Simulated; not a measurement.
# Au3Pd, a composed functional: a self-consistent calculation at fixed positions

Program: an electronic-structure code (development build), plane waves with its own PAW datasets. The cell is a known structure type with other elements put in, at an estimated volume. It was generated, and needn't be a real material.

## Input

Lengths are in Å, energies in eV and positions fractional. Keys for the starting density, mixing and convergence are left out.

```yaml
crystal:
  lattice:
    - [3.852109, 0.0, 0.0]
    - [0.0, 3.852109, 0.0]
    - [0.0, 0.0, 3.852109]
  atoms:
    - { symbol: Au, position: [0.0, 0.5, 0.5] }
    - { symbol: Au, position: [0.5, 0.0, 0.5] }
    - { symbol: Au, position: [0.5, 0.5, 0.0] }
    - { symbol: Pd, position: [0.0, 0.0, 0.0] }
kpoints:
  mp_grid: { grid: [3, 3, 3], shift: [0, 0, 0] }
magnetization:
  spin_polarized: false
scf:
  occupations: { method: fermi_dirac }
hamiltonian:
  pseudopotentials: { kind: paw }
  xc:
    exchange: pbe
    correlation: pbe
    exx: [{ coeff: 0.345, omega: 1.013 }, { coeff: 0.1 }]
basis:
  ecutwfc: 420
```

## Result

The hybrid ran on the mesh above. Its free energy and density were then corrected to a 5×5×5 mesh, by adding the change that a PBE run showed between the two meshes.

- Free energy: -46430.6379 eV per cell, -11607.6595 eV per atom (its zero depends on the PAW datasets)
- Valence electrons: 75
- k-points at the start of the run: 4
- Spin: not polarised

Electrons near each atom are the smooth valence density's integral over a sphere (radii in Å: Au 1.40, Pd 1.40). The spheres may overlap, only waves up to 11 Å⁻¹ are summed, and the values aren't ionic charges.

| Atom | Electrons |
|---|---|
| Au 1 | 18.22 |
| Au 2 | 18.22 |
| Au 3 | 18.22 |
| Pd 4 | 17.68 |

Long-wave Fourier components of the smooth valence density, as its integral over the cell times exp(-iG·r), in electrons:

| h k l | d, Å | Re | Im |
|---|---|---|---|
| 0 0 1 | 3.852 | -0.26 | 0.00 |
| 0 1 0 | 3.852 | -0.26 | 0.00 |
| 1 0 0 | 3.852 | -0.26 | 0.00 |
| 0 1 1 | 2.724 | 0.08 | 0.00 |
| 0 1 -1 | 2.724 | 0.08 | 0.00 |
| 1 0 1 | 2.724 | 0.08 | 0.00 |
| 1 0 -1 | 2.724 | 0.08 | 0.00 |
| 1 1 0 | 2.724 | 0.08 | 0.00 |
| 1 -1 0 | 2.724 | 0.08 | 0.00 |
| 1 1 1 | 2.224 | 33.6 | 0.00 |
| 1 1 -1 | 2.224 | 33.6 | 0.00 |
| 1 -1 1 | 2.224 | 33.6 | 0.00 |
| 1 -1 -1 | 2.224 | 33.6 | 0.00 |
| 0 0 2 | 1.926 | 26.9 | 0.00 |

This state isn't known to be the ground state.
